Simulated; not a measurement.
# Nd2F2S2, PBE: a self-consistent calculation at fixed positions

Program: an electronic-structure code (development build), plane waves with its own PAW datasets. The cell is strained, with displaced atoms. It was generated, and needn't be a real material.

## Input

Lengths are in Å, energies in eV and positions fractional. Keys for the starting density, mixing and convergence are left out.

```yaml
crystal:
  lattice:
    - [3.883787, 0.048504, 0.054113]
    - [0.048504, 3.866297, 0.019938]
    - [0.095138, 0.035054, 6.856092]
  atoms:
    - { symbol: Nd, position: [0.273597, 0.255535, 0.233437] }
    - { symbol: Nd, position: [0.733106, 0.752898, 0.771514] }
    - { symbol: F, position: [0.778982, 0.21999, 0.988577] }
    - { symbol: F, position: [0.268081, 0.742438, 0.017717] }
    - { symbol: S, position: [0.266259, 0.252963, 0.642281] }
    - { symbol: S, position: [0.744073, 0.737814, 0.342449] }
kpoints:
  mp_grid: { grid: [5, 5, 3], shift: [0.5, 0.0, 0.0] }
magnetization:
  spin_polarized: true
scf:
  occupations: { method: fermi_dirac }
hamiltonian:
  pseudopotentials: { kind: paw }
  xc: pbe
basis:
  ecutwfc: 420
```

## Result

- Free energy: -18094.5884 eV per cell, -3015.7647 eV per atom (its zero depends on the PAW datasets)
- Energy extrapolated to zero smearing: -18094.5418 eV per cell
- Valence electrons: 54
- k-points at the start of the run: 38
- Spin: collinear
- Total spin moment of the cell: about 6.0 μB

Electrons near each atom are the smooth valence density's integral over a sphere (radii in Å: Nd 1.40, F 0.96, S 1.32). The spheres may overlap, only waves up to 11 Å⁻¹ are summed, and the values aren't ionic charges. The spin moments are the program's own, from other spheres that don't overlap.

| Atom | Electrons | Spin moment, μB |
|---|---|---|
| Nd 1 | 11.51 | 2.91 |
| Nd 2 | 11.48 | 2.94 |
| F 3 | 6.73 | -0.01 |
| F 4 | 6.73 | -0.01 |
| S 5 | 5.45 | -0.08 |
| S 6 | 5.45 | -0.08 |

Long-wave Fourier components of the smooth valence density, as the integral over the cell of the density times exp(-iG·r), in electrons:

| h k l | d, Å | Re | Im |
|---|---|---|---|
| 0 0 1 | 6.854 | 9.95 | -0.61 |
| 1 0 0 | 3.882 | -2.30 | 0.00 |
| 0 1 0 | 3.865 | 0.35 | 0.09 |
| 0 0 2 | 3.427 | -5.42 | -0.19 |
| 1 0 1 | 3.418 | -10.2 | 0.76 |
| 0 1 1 | 3.381 | -7.61 | 1.23 |
| 0 1 -1 | 3.353 | 9.50 | -0.11 |
| 1 0 -1 | 3.338 | 10.9 | 0.13 |
| 1 1 0 | 2.774 | -5.84 | 0.25 |
| 1 -1 0 | 2.706 | 5.80 | 2.49 |
| 1 0 2 | 2.605 | -6.38 | 0.10 |
| 1 1 1 | 2.595 | 12.1 | -0.41 |
| 0 1 2 | 2.577 | -3.53 | -0.13 |
| 0 1 -2 | 2.552 | 5.13 | -0.41 |

This state isn't known to be the ground state. An open f shell has many self-consistent states, and a run often ends in a higher one.
